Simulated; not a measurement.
# AgSMn3, PBE0: a self-consistent calculation at fixed positions

Program: an electronic-structure code (development build), plane waves with its own PAW datasets. The cell is a known structure type with other elements put in, at an estimated volume. It was generated, and needn't be a real material.

## Input

Lengths are in Å, energies in eV and positions fractional. Keys for the starting density, mixing and convergence are left out.

```yaml
crystal:
  lattice:
    - [4.276654, 0.0, 0.0]
    - [0.0, 4.276654, 0.0]
    - [0.0, 0.0, 4.276654]
  atoms:
    - { symbol: Ag, position: [0.0, 0.0, 0.0] }
    - { symbol: S, position: [0.5, 0.5, 0.5] }
    - { symbol: Mn, position: [0.0, 0.5, 0.5] }
    - { symbol: Mn, position: [0.5, 0.0, 0.5] }
    - { symbol: Mn, position: [0.5, 0.5, 0.0] }
kpoints:
  mp_grid: { grid: [3, 3, 3], shift: [0, 0, 0] }
magnetization:
  spin_polarized: false
scf:
  occupations: { method: fermi_dirac }
hamiltonian:
  pseudopotentials: { kind: paw }
  xc: pbe0
basis:
  ecutwfc: 420
```

## Result

The hybrid ran on the mesh above. Its free energy and density were then corrected to a 4×4×4 mesh, by adding the change that a PBE run showed between the two meshes.

- Free energy: -20182.1611 eV per cell, -4036.4322 eV per atom (its zero depends on the PAW datasets)
- Valence electrons: 70
- k-points at the start of the run: 4
- Spin: not polarised

Electrons near each atom are the smooth valence density's integral over a sphere (radii in Å: Ag 1.40, S 1.32, Mn 1.40). The spheres may overlap, only waves up to 11 Å⁻¹ are summed, and the values aren't ionic charges.

| Atom | Electrons |
|---|---|
| Ag 1 | 17.99 |
| S 2 | 6.41 |
| Mn 3 | 14.66 |
| Mn 4 | 14.66 |
| Mn 5 | 14.66 |

Long-wave Fourier components of the smooth valence density, as its integral over the cell times exp(-iG·r), in electrons:

| h k l | d, Å | Re | Im |
|---|---|---|---|
| 0 0 1 | 4.277 | -0.84 | 0.00 |
| 0 1 0 | 4.277 | -0.84 | 0.00 |
| 1 0 0 | 4.277 | -0.84 | 0.00 |
| 0 1 1 | 3.024 | 4.89 | 0.00 |
| 0 1 -1 | 3.024 | 4.89 | 0.00 |
| 1 0 1 | 3.024 | 4.89 | 0.00 |
| 1 0 -1 | 3.024 | 4.89 | 0.00 |
| 1 1 0 | 3.024 | 4.89 | 0.00 |
| 1 -1 0 | 3.024 | 4.89 | 0.00 |
| 1 1 1 | 2.469 | 36.1 | 0.00 |
| 1 1 -1 | 2.469 | 36.1 | 0.00 |
| 1 -1 1 | 2.469 | 36.1 | 0.00 |
| 1 -1 -1 | 2.469 | 36.1 | 0.00 |
| 0 0 2 | 2.138 | 34.2 | 0.00 |

This state isn't known to be the ground state.
